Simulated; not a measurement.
# Gd4As4Pd4, r2SCAN: a self-consistent calculation at fixed positions

Program: an electronic-structure code (development build), plane waves with its own PAW datasets. The cell is a known structure type with other elements put in, at an estimated volume. It was generated, and needn't be a real material.

## Input

Lengths are in Å, energies in eV and positions fractional. Keys for the starting density, mixing and convergence are left out.

```yaml
crystal:
  lattice:
    - [7.009495, 0.0, 0.0]
    - [0.0, 3.763848, 0.0]
    - [0.0, 0.0, 9.191995]
  atoms:
    - { symbol: Gd, position: [0.22995, 0.25, 0.34109] }
    - { symbol: Gd, position: [0.27005, 0.75, 0.84109] }
    - { symbol: Gd, position: [0.72995, 0.25, 0.15891] }
    - { symbol: Gd, position: [0.77005, 0.75, 0.65891] }
    - { symbol: As, position: [0.09664, 0.25, 0.03949] }
    - { symbol: As, position: [0.40336, 0.75, 0.53949] }
    - { symbol: As, position: [0.59664, 0.25, 0.46051] }
    - { symbol: As, position: [0.90336, 0.75, 0.96051] }
    - { symbol: Pd, position: [0.08512, 0.25, 0.64832] }
    - { symbol: Pd, position: [0.41488, 0.75, 0.14832] }
    - { symbol: Pd, position: [0.58512, 0.25, 0.85168] }
    - { symbol: Pd, position: [0.91488, 0.75, 0.35168] }
kpoints:
  mp_grid: { grid: [3, 5, 2], shift: [0.0, 0.0, 0.5] }
magnetization:
  spin_polarized: false
scf:
  occupations: { method: methfessel_paxton, width: 0.0833 }
hamiltonian:
  pseudopotentials: { kind: paw }
  xc: r2scan
basis:
  ecutwfc: 500
```

## Result

- Free energy: -84759.8314 eV per cell, -7063.3193 eV per atom (its zero depends on the PAW datasets)
- Energy extrapolated to zero smearing: -84759.8321 eV per cell
- Valence electrons: 204
- k-points at the start of the run: 15 (the crystal's symmetry wasn't imposed)
- Spin: not polarised

Electrons near each atom are the smooth valence density's integral over a sphere (radii in Å: Gd 1.40, As 1.40, Pd 1.40). The spheres may overlap, only waves up to 11 Å⁻¹ are summed, and the values aren't ionic charges.

| Atom | Electrons |
|---|---|
| Gd 1 | 16.00 |
| Gd 2 | 16.00 |
| Gd 3 | 16.00 |
| Gd 4 | 16.00 |
| As 5 | 14.34 |
| As 6 | 14.34 |
| As 7 | 14.34 |
| As 8 | 14.34 |
| Pd 9 | 17.33 |
| Pd 10 | 17.33 |
| Pd 11 | 17.33 |
| Pd 12 | 17.33 |

Long-wave Fourier components of the smooth valence density, as its integral over the cell times exp(-iG·r), in electrons:

| h k l | d, Å | Re | Im |
|---|---|---|---|
| 1 0 1 | 5.574 | 5.43 | 0.00 |
| 1 0 -1 | 5.574 | 5.43 | 0.00 |
| 0 0 2 | 4.596 | 3.53 | 0.00 |
| 1 0 2 | 3.844 | 6.21 | 0.00 |
| 1 0 -2 | 3.844 | -6.21 | 0.00 |
| 2 0 0 | 3.505 | -5.44 | 0.00 |
| 0 1 1 | 3.483 | -8.86 | 0.00 |
| 0 1 -1 | 3.483 | 8.85 | 0.00 |
| 2 0 1 | 3.275 | 16.1 | 0.00 |
| 2 0 -1 | 3.275 | -16.1 | 0.00 |
| 1 1 1 | 3.119 | 15.1 | 0.00 |
| 1 1 -1 | 3.119 | 15.1 | 0.00 |
| 1 -1 1 | 3.119 | -15.1 | 0.00 |
| 1 -1 -1 | 3.119 | -15.1 | 0.00 |

This state isn't known to be the ground state.
